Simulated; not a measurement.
# YPd2Ga2As3In3, a composed functional: a self-consistent calculation at fixed positions

Program: an electronic-structure code (development build), plane waves with its own PAW datasets. The cell is a stack of two films. It was generated, and needn't be a real material.

## Input

Lengths are in Å, energies in eV and positions fractional. Keys for the starting density, mixing and convergence are left out.

```yaml
crystal:
  lattice:
    - [4.39331, 0.010602, -0.030913]
    - [2.20808, 4.494051, -0.031977]
    - [-0.101286, -0.050229, 13.890526]
  atoms:
    - { symbol: "Y", position: [0.68471, 0.324942, 0.163849] }
    - { symbol: Pd, position: [0.023896, 0.700741, 0.085723] }
    - { symbol: Pd, position: [0.420984, 0.880968, 0.243937] }
    - { symbol: Ga, position: [0.999116, 0.682765, 0.291899] }
    - { symbol: Ga, position: [0.401724, 0.947493, 0.029424] }
    - { symbol: As, position: [0.13145, 0.485395, 0.494847] }
    - { symbol: As, position: [0.537248, 0.740253, 0.69316] }
    - { symbol: As, position: [0.823949, 0.117152, 0.909301] }
    - { symbol: In, position: [0.835056, 0.106957, 0.425236] }
    - { symbol: In, position: [0.212727, 0.406059, 0.634349] }
    - { symbol: In, position: [0.508911, 0.740572, 0.839847] }
kpoints:
  mp_grid: { grid: [5, 4, 2], shift: [0.5, 0.5, 0.5] }
magnetization:
  spin_polarized: false
scf:
  occupations: { method: cold, width: 0.0235 }
  lower_state_search: "off"
hamiltonian:
  pseudopotentials: { kind: paw }
  xc: { exchange: { slater: 0.15, pbe: 0.85 }, correlation: vwn5 }
basis:
  ecutwfc: 420
```

## Result

- Free energy: -56966.3505 eV per cell, -5178.7591 eV per atom (its zero depends on the PAW datasets)
- Energy extrapolated to zero smearing: -56966.3503 eV per cell
- Valence electrons: 157
- k-points at the start of the run: 20
- Spin: not polarised

Electrons near each atom are the smooth valence density's integral over a sphere (radii in Å: Y 1.40, Pd 1.40, Ga 1.40, As 1.40, In 1.40). The spheres may overlap, only waves up to 11 Å⁻¹ are summed, and the values aren't ionic charges.

| Atom | Electrons |
|---|---|
| Y 1 | 8.85 |
| Pd 2 | 17.33 |
| Pd 3 | 17.39 |
| Ga 4 | 12.13 |
| Ga 5 | 11.96 |
| As 6 | 14.67 |
| As 7 | 14.53 |
| As 8 | 13.85 |
| In 9 | 11.39 |
| In 10 | 12.01 |
| In 11 | 11.90 |

Long-wave Fourier components of the smooth valence density, as its integral over the cell times exp(-iG·r), in electrons:

| h k l | d, Å | Re | Im |
|---|---|---|---|
| 0 0 1 | 13.889 | 10.1 | -14.7 |
| 0 0 2 | 6.945 | -2.53 | -9.61 |
| 0 0 3 | 4.630 | 0.50 | 3.64 |
| 0 1 0 | 4.489 | 3.62 | 31.9 |
| 0 1 -1 | 4.280 | 16.6 | 22.2 |
| 0 1 1 | 4.262 | 31.6 | 5.34 |
| 1 1 0 | 3.954 | -8.18 | 1.96 |
| 1 0 0 | 3.938 | 0.08 | -4.37 |
| 1 1 -1 | 3.819 | -2.38 | -12.2 |
| 1 0 -1 | 3.799 | -8.64 | 27.8 |
| 1 1 1 | 3.786 | 26.0 | -11.0 |
| 0 1 -2 | 3.782 | -9.77 | -45.0 |
| 1 0 1 | 3.779 | -13.0 | -6.32 |
| 0 1 2 | 3.757 | 9.45 | -4.90 |

This state isn't known to be the ground state.
